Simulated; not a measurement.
# Co3Ti3Ge3, PBE with spin-orbit coupling: a self-consistent calculation at fixed positions

Program: an electronic-structure code (development build), plane waves with its own PAW datasets. The cell is a known structure type with other elements put in, at an estimated volume. It was generated, and needn't be a real material.

## Input

Lengths are in Å, energies in eV and positions fractional. Keys for the starting density, mixing and convergence are left out.

```yaml
crystal:
  lattice:
    - [6.497536, 0.0, 0.0]
    - [-3.248768, 5.627035, 0.0]
    - [0.0, 0.0, 3.640706]
  atoms:
    - { symbol: Co, position: [0.2585, 0.0, 0.5] }
    - { symbol: Co, position: [0.7415, 0.7415, 0.5] }
    - { symbol: Co, position: [0.0, 0.2585, 0.5] }
    - { symbol: Ti, position: [0.5863, 0.0, 0.0] }
    - { symbol: Ti, position: [0.4137, 0.4137, 0.0] }
    - { symbol: Ti, position: [0.0, 0.5863, 0.0] }
    - { symbol: Ge, position: [0.33333, 0.66667, 0.5] }
    - { symbol: Ge, position: [0.66667, 0.33333, 0.5] }
    - { symbol: Ge, position: [0.0, 0.0, 0.0] }
kpoints:
  mp_grid: { grid: [3, 3, 5], shift: [0.0, 0.0, 0.0] }
magnetization:
  noncollinear: true
  spin_orbit: true
scf:
  occupations: { method: fermi_dirac, width: 0.0505 }
hamiltonian:
  pseudopotentials: { kind: paw_fr }
  xc: pbe
basis:
  ecutwfc: 420
```

## Result

- Free energy: -35768.5238 eV per cell, -3974.2804 eV per atom (its zero depends on the PAW datasets)
- Energy extrapolated to zero smearing: -35768.4772 eV per cell
- Valence electrons: 129
- k-points at the start of the run: 9
- Spin: spinor wavefunctions, with every site's spin moment under 0.01 μB

Electrons near each atom are the smooth valence density's integral over a sphere (radii in Å: Co 1.39, Ti 1.40, Ge 1.40). The spheres may overlap, only waves up to 11 Å⁻¹ are summed, and the values aren't ionic charges.

| Atom | Electrons |
|---|---|
| Co 1 | 16.80 |
| Co 2 | 16.80 |
| Co 3 | 16.80 |
| Ti 4 | 10.85 |
| Ti 5 | 10.85 |
| Ti 6 | 10.85 |
| Ge 7 | 13.45 |
| Ge 8 | 13.45 |
| Ge 9 | 13.37 |

Long-wave Fourier components of the smooth valence density, as the integral over the cell of the density times exp(-iG·r), in electrons:

| h k l | d, Å | Re | Im |
|---|---|---|---|
| 0 1 0 | 5.627 | 6.55 | 0.00 |
| 1 0 0 | 5.627 | 6.55 | 0.00 |
| 1 -1 0 | 5.627 | 6.55 | 0.00 |
| 0 0 1 | 3.641 | -27.0 | 0.00 |
| 2 -1 0 | 3.249 | 6.29 | 12.9 |
| 1 1 0 | 3.249 | 6.29 | -12.9 |
| 1 -2 0 | 3.249 | 6.29 | -12.9 |
| 1 0 1 | 3.057 | 2.95 | 0.00 |
| 1 0 -1 | 3.057 | 2.95 | 0.00 |
| 1 -1 1 | 3.057 | 2.95 | 0.00 |
| 1 -1 -1 | 3.057 | 2.95 | 0.00 |
| 0 1 1 | 3.057 | 2.95 | 0.00 |
| 0 1 -1 | 3.057 | 2.95 | 0.00 |
| 0 2 0 | 2.813 | 1.17 | 0.00 |

A later search on this cell and these settings reached a state 6.7 meV per atom lower, so the state above isn't the ground state.
